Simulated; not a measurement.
# Cl8Sr2Ti3, PBE +U: a self-consistent calculation at fixed positions

Program: an electronic-structure code (development build), plane waves with its own PAW datasets. The cell is a known structure type with other elements put in, then strained and with its atoms displaced. It was generated, and needn't be a real material.

## Input

Lengths are in Å, energies in eV and positions fractional. Keys for the starting density, mixing and convergence are left out.

```yaml
crystal:
  lattice:
    - [3.743521, 6.542719, -0.054905]
    - [-3.746758, 6.544588, -0.059588]
    - [0.005221, -4.420895, 6.563526]
  atoms:
    - { symbol: Cl, position: [0.114222, 0.558521, 0.793948] }
    - { symbol: Cl, position: [0.080027, 0.11198, 0.775237] }
    - { symbol: Cl, position: [0.584242, 0.05867, 0.748292] }
    - { symbol: Cl, position: [0.898414, 0.421875, 0.214512] }
    - { symbol: Cl, position: [0.440614, 0.941541, 0.253361] }
    - { symbol: Cl, position: [0.883883, 0.874767, 0.220516] }
    - { symbol: Sr, position: [0.142278, 0.132952, 0.445915] }
    - { symbol: Sr, position: [0.881479, 0.816668, 0.52544] }
    - { symbol: Cl, position: [0.407816, 0.460204, 0.270641] }
    - { symbol: Cl, position: [0.613043, 0.622045, 0.834965] }
    - { symbol: Ti, position: [0.491153, 0.528926, 0.013677] }
    - { symbol: Ti, position: [0.998727, 0.540663, 0.021004] }
    - { symbol: Ti, position: [0.534466, 0.988628, 0.000953] }
kpoints:
  mp_grid: { grid: [3, 3, 3], shift: [0.5, 0.0, 0.5] }
magnetization:
  spin_polarized: false
scf:
  occupations: { method: cold, width: 0.0222 }
  lower_state_search: "off"
hamiltonian:
  pseudopotentials: { kind: paw }
  xc: pbe
  hubbard:
    projectors: all-electron-ortho-atomic
    sites: [{ species: Ti, l: d, u_eff: 5.25 }]
basis:
  ecutwfc: 420
```

## Result

- Free energy: -23229.2488 eV per cell, -1786.8653 eV per atom (its zero depends on the PAW datasets)
- Energy extrapolated to zero smearing: -23229.2488 eV per cell
- Valence electrons: 112
- k-points at the start of the run: 14
- Spin: not polarised

Electrons near each atom are the smooth valence density's integral over a sphere (radii in Å: Cl 1.28, Sr 1.40, Ti 1.40). The spheres may overlap, only waves up to 11 Å⁻¹ are summed, and the values aren't ionic charges.

| Atom | Electrons |
|---|---|
| Cl 1 | 6.36 |
| Cl 2 | 6.29 |
| Cl 3 | 6.29 |
| Cl 4 | 6.34 |
| Cl 5 | 6.33 |
| Cl 6 | 6.56 |
| Sr 7 | 8.06 |
| Sr 8 | 8.14 |
| Cl 9 | 6.23 |
| Cl 10 | 6.43 |
| Ti 11 | 10.71 |
| Ti 12 | 11.11 |
| Ti 13 | 10.98 |

Eigenvalues of the Hubbard occupation matrices (for one spin):

- Ti 11 3d: 0.03 0.06 0.10 0.26 0.96
- Ti 12 3d: 0.04 0.09 0.11 0.35 0.93
- Ti 13 3d: 0.03 0.08 0.10 0.36 0.94

Long-wave Fourier components of the smooth valence density, as its integral over the cell times exp(-iG·r), in electrons:

| h k l | d, Å | Re | Im |
|---|---|---|---|
| 0 0 1 | 6.525 | 23.2 | -4.56 |
| 1 1 -1 | 6.239 | -5.78 | 0.31 |
| 1 0 0 | 6.154 | -0.69 | 3.22 |
| 0 1 0 | 6.152 | -2.36 | 9.01 |
| 0 1 -1 | 5.441 | -19.7 | 2.87 |
| 1 0 -1 | 5.434 | -16.5 | 3.74 |
| 1 1 0 | 5.395 | -19.4 | 1.79 |
| 1 1 -2 | 3.952 | -14.3 | -0.57 |
| 1 0 1 | 3.895 | -14.8 | 4.35 |
| 0 1 1 | 3.891 | -16.4 | 7.73 |
| 1 2 -1 | 3.770 | 2.91 | -4.37 |
| 2 1 -1 | 3.769 | 3.34 | -4.52 |
| 1 -1 0 | 3.745 | 3.30 | 3.56 |
| 0 1 -2 | 3.369 | -6.81 | 4.71 |

This state isn't known to be the ground state.
